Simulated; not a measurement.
# Ag4Zn4, PBE: a self-consistent calculation at fixed positions

Program: an electronic-structure code (development build), plane waves with its own PAW datasets. The cell is strained, with displaced atoms. It was generated, and needn't be a real material.

## Input

Lengths are in Å, energies in eV and positions fractional. Keys for the starting density, mixing and convergence are left out.

```yaml
crystal:
  lattice:
    - [2.893218, 3.027872, -3.225315]
    - [-3.060613, 3.197088, 3.227136]
    - [2.965358, -0.082787, 3.214669]
  atoms:
    - { symbol: Ag, position: [0.978701, 0.002927, 0.969462] }
    - { symbol: Ag, position: [0.472617, 0.523145, 0.026422] }
    - { symbol: Ag, position: [0.733003, 0.243076, 0.495947] }
    - { symbol: Ag, position: [0.264925, 0.757503, 0.470407] }
    - { symbol: Zn, position: [0.241177, 0.23823, 0.489301] }
    - { symbol: Zn, position: [0.733739, 0.743091, 0.524422] }
    - { symbol: Zn, position: [0.508043, 0.986024, 0.983708] }
    - { symbol: Zn, position: [0.996445, 0.483952, 0.996397] }
kpoints:
  mp_grid: { grid: [4, 4, 4], shift: [0.5, 0.0, 0.0] }
magnetization:
  spin_polarized: false
scf:
  occupations: { method: fermi_dirac }
  lower_state_search: "off"
hamiltonian:
  pseudopotentials: { kind: paw }
  xc: pbe
basis:
  ecutwfc: 420
```

## Result

- Free energy: -43637.6917 eV per cell, -5454.7115 eV per atom (its zero depends on the PAW datasets)
- Energy extrapolated to zero smearing: -43637.6524 eV per cell
- Valence electrons: 124
- k-points at the start of the run: 32
- Spin: not polarised

Electrons near each atom are the smooth valence density's integral over a sphere (radii in Å: Ag 1.40, Zn 1.40). The spheres may overlap, only waves up to 11 Å⁻¹ are summed, and the values aren't ionic charges.

| Atom | Electrons |
|---|---|
| Ag 1 | 18.29 |
| Ag 2 | 18.32 |
| Ag 3 | 18.29 |
| Ag 4 | 18.29 |
| Zn 5 | 11.41 |
| Zn 6 | 11.49 |
| Zn 7 | 11.54 |
| Zn 8 | 11.44 |

Long-wave Fourier components of the smooth valence density, as its integral over the cell times exp(-iG·r), in electrons:

| h k l | d, Å | Re | Im |
|---|---|---|---|
| 0 1 0 | 5.168 | 1.98 | 1.95 |
| 1 0 0 | 4.973 | -3.61 | 0.09 |
| 1 -1 0 | 4.373 | -0.80 | 9.49 |
| 0 0 1 | 4.357 | -0.14 | -0.76 |
| 1 0 -1 | 3.412 | 8.17 | -4.19 |
| 0 1 1 | 3.356 | -0.94 | 7.19 |
| 0 1 -1 | 3.307 | -1.95 | -3.39 |
| 1 -1 -1 | 3.220 | 16.6 | 4.98 |
| 1 0 1 | 3.156 | -1.67 | 4.07 |
| 1 1 0 | 3.109 | 17.2 | -1.78 |
| 1 -1 1 | 2.968 | 15.6 | 10.2 |
| 1 -2 0 | 2.682 | 2.21 | -2.86 |
| 2 -1 0 | 2.599 | 3.26 | -3.16 |
| 0 2 0 | 2.584 | -0.56 | -2.45 |

This state isn't known to be the ground state.
